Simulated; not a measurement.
# Ba3P3Na3, r2SCAN: a self-consistent calculation at fixed positions

Program: an electronic-structure code (development build), plane waves with its own PAW datasets. The cell is strained, with displaced atoms. It was generated, and needn't be a real material.

## Input

Lengths are in Å, energies in eV and positions fractional. Keys for the starting density, mixing and convergence are left out.

```yaml
crystal:
  lattice:
    - [4.045386, 6.9414, 0.133534]
    - [-4.047085, 6.942381, 0.040546]
    - [0.054762, 0.059189, 4.690475]
  atoms:
    - { symbol: Ba, position: [0.547874, 0.430229, 0.46921] }
    - { symbol: Ba, position: [0.418716, 8.4e-05, 0.505521] }
    - { symbol: Ba, position: [0.92894, 0.636139, 0.551312] }
    - { symbol: P, position: [0.34419, 0.313744, 0.095369] }
    - { symbol: P, position: [0.657371, 0.709579, 0.957121] }
    - { symbol: Na, position: [0.216714, 0.773803, 0.033834] }
    - { symbol: Na, position: [0.824193, 0.930571, 0.009557] }
    - { symbol: Na, position: [0.045548, 0.215949, 0.946639] }
    - { symbol: P, position: [0.011003, 0.984585, 0.509525] }
kpoints:
  mp_grid: { grid: [3, 3, 4], shift: [0.0, 0.5, 0.0] }
magnetization:
  spin_polarized: false
scf:
  occupations: { method: fermi_dirac }
  lower_state_search: "off"
hamiltonian:
  pseudopotentials: { kind: paw }
  xc: r2scan
basis:
  ecutwfc: 500
```

## Result

- Free energy: -24643.3218 eV per cell, -2738.1469 eV per atom (its zero depends on the PAW datasets)
- Energy extrapolated to zero smearing: -24643.3217 eV per cell
- Valence electrons: 72
- k-points at the start of the run: 19
- Spin: not polarised

Electrons near each atom are the smooth valence density's integral over a sphere (radii in Å: Ba 1.40, P 1.39, Na 1.40). The spheres may overlap, only waves up to 11 Å⁻¹ are summed, and the values aren't ionic charges.

| Atom | Electrons |
|---|---|
| Ba 1 | 7.36 |
| Ba 2 | 7.41 |
| Ba 3 | 7.47 |
| P 4 | 4.39 |
| P 5 | 4.53 |
| Na 6 | 8.33 |
| Na 7 | 8.39 |
| Na 8 | 8.27 |
| P 9 | 4.37 |

Long-wave Fourier components of the smooth valence density, as the integral over the cell of the density times exp(-iG·r), in electrons:

| h k l | d, Å | Re | Im |
|---|---|---|---|
| 0 1 0 | 6.992 | 7.66 | 6.83 |
| 1 0 0 | 6.988 | 5.61 | -1.49 |
| 1 1 0 | 6.940 | 0.61 | 1.45 |
| 0 0 1 | 4.688 | 7.51 | 0.54 |
| 1 -1 0 | 4.045 | 9.48 | -2.87 |
| 1 2 0 | 4.018 | -7.93 | 2.13 |
| 2 1 0 | 4.015 | -5.40 | -5.99 |
| 1 0 1 | 3.954 | 7.30 | 1.83 |
| 1 1 1 | 3.931 | 9.03 | -3.19 |
| 0 1 -1 | 3.907 | 6.98 | 1.55 |
| 0 1 1 | 3.881 | 7.14 | 2.64 |
| 1 1 -1 | 3.841 | 0.04 | 4.22 |
| 1 0 -1 | 3.836 | 13.0 | -7.40 |
| 0 2 0 | 3.496 | -3.50 | 4.60 |

This state isn't known to be the ground state.
